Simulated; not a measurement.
# GaCo2Hf, r2SCAN +U: a self-consistent calculation at fixed positions

Program: an electronic-structure code (development build), plane waves with its own PAW datasets. The cell is a known structure type with other elements put in, at an estimated volume. It was generated, and needn't be a real material.

## Input

Lengths are in Å, energies in eV and positions fractional. Keys for the starting density, mixing and convergence are left out.

```yaml
crystal:
  lattice:
    - [0.0, 3.053059, 3.053059]
    - [3.053059, 0.0, 3.053059]
    - [3.053059, 3.053059, 0.0]
  atoms:
    - { symbol: Ga, position: [0.0, 0.0, 0.0] }
    - { symbol: Co, position: [0.25, 0.25, 0.25] }
    - { symbol: Co, position: [0.75, 0.75, 0.75] }
    - { symbol: Hf, position: [0.5, 0.5, 0.5] }
kpoints:
  mp_grid: { grid: [5, 5, 5], shift: [0.0, 0.0, 0.0] }
magnetization:
  spin_polarized: false
scf:
  occupations: { method: fermi_dirac }
  lower_state_search: "off"
hamiltonian:
  pseudopotentials: { kind: paw }
  xc: r2scan
  hubbard:
    projectors: all-electron-ortho-atomic
    sites: [{ species: Co, l: d, u_eff: 3.46 }]
basis:
  ecutwfc: 500
```

## Result

- Free energy: -29782.5624 eV per cell, -7445.6406 eV per atom (its zero depends on the PAW datasets)
- Energy extrapolated to zero smearing: -29782.4966 eV per cell
- Valence electrons: 73
- k-points at the start of the run: 10
- Spin: not polarised

Electrons near each atom are the smooth valence density's integral over a sphere (radii in Å: Ga 1.40, Co 1.39, Hf 1.40). The spheres may overlap, only waves up to 11 Å⁻¹ are summed, and the values aren't ionic charges.

| Atom | Electrons |
|---|---|
| Ga 1 | 12.26 |
| Co 2 | 16.86 |
| Co 3 | 16.86 |
| Hf 4 | 24.16 |

Eigenvalues of the Hubbard occupation matrices (for one spin):

- Co 2 3d: 0.67 0.67 0.89 0.89 0.89
- Co 3 3d: 0.67 0.67 0.89 0.89 0.89

Long-wave Fourier components of the smooth valence density, as its integral over the cell times exp(-iG·r), in electrons:

| h k l | d, Å | Re | Im |
|---|---|---|---|
| 1 1 1 | 3.525 | -9.25 | 0.00 |
| 0 0 1 | 3.525 | -9.25 | 0.00 |
| 0 1 0 | 3.525 | -9.25 | 0.00 |
| 1 0 0 | 3.525 | -9.25 | 0.00 |
| 0 1 1 | 3.053 | 1.14 | 0.00 |
| 1 0 1 | 3.053 | 1.14 | 0.00 |
| 1 1 0 | 3.053 | 1.14 | 0.00 |
| 0 1 -1 | 2.159 | 40.9 | 0.00 |
| 1 0 -1 | 2.159 | 40.9 | 0.00 |
| 1 1 2 | 2.159 | 40.9 | 0.00 |
| 1 2 1 | 2.159 | 40.9 | 0.00 |
| 1 -1 0 | 2.159 | 40.9 | 0.00 |
| 2 1 1 | 2.159 | 40.9 | 0.00 |
| 0 2 1 | 1.841 | -4.46 | 0.00 |

This state isn't known to be the ground state.
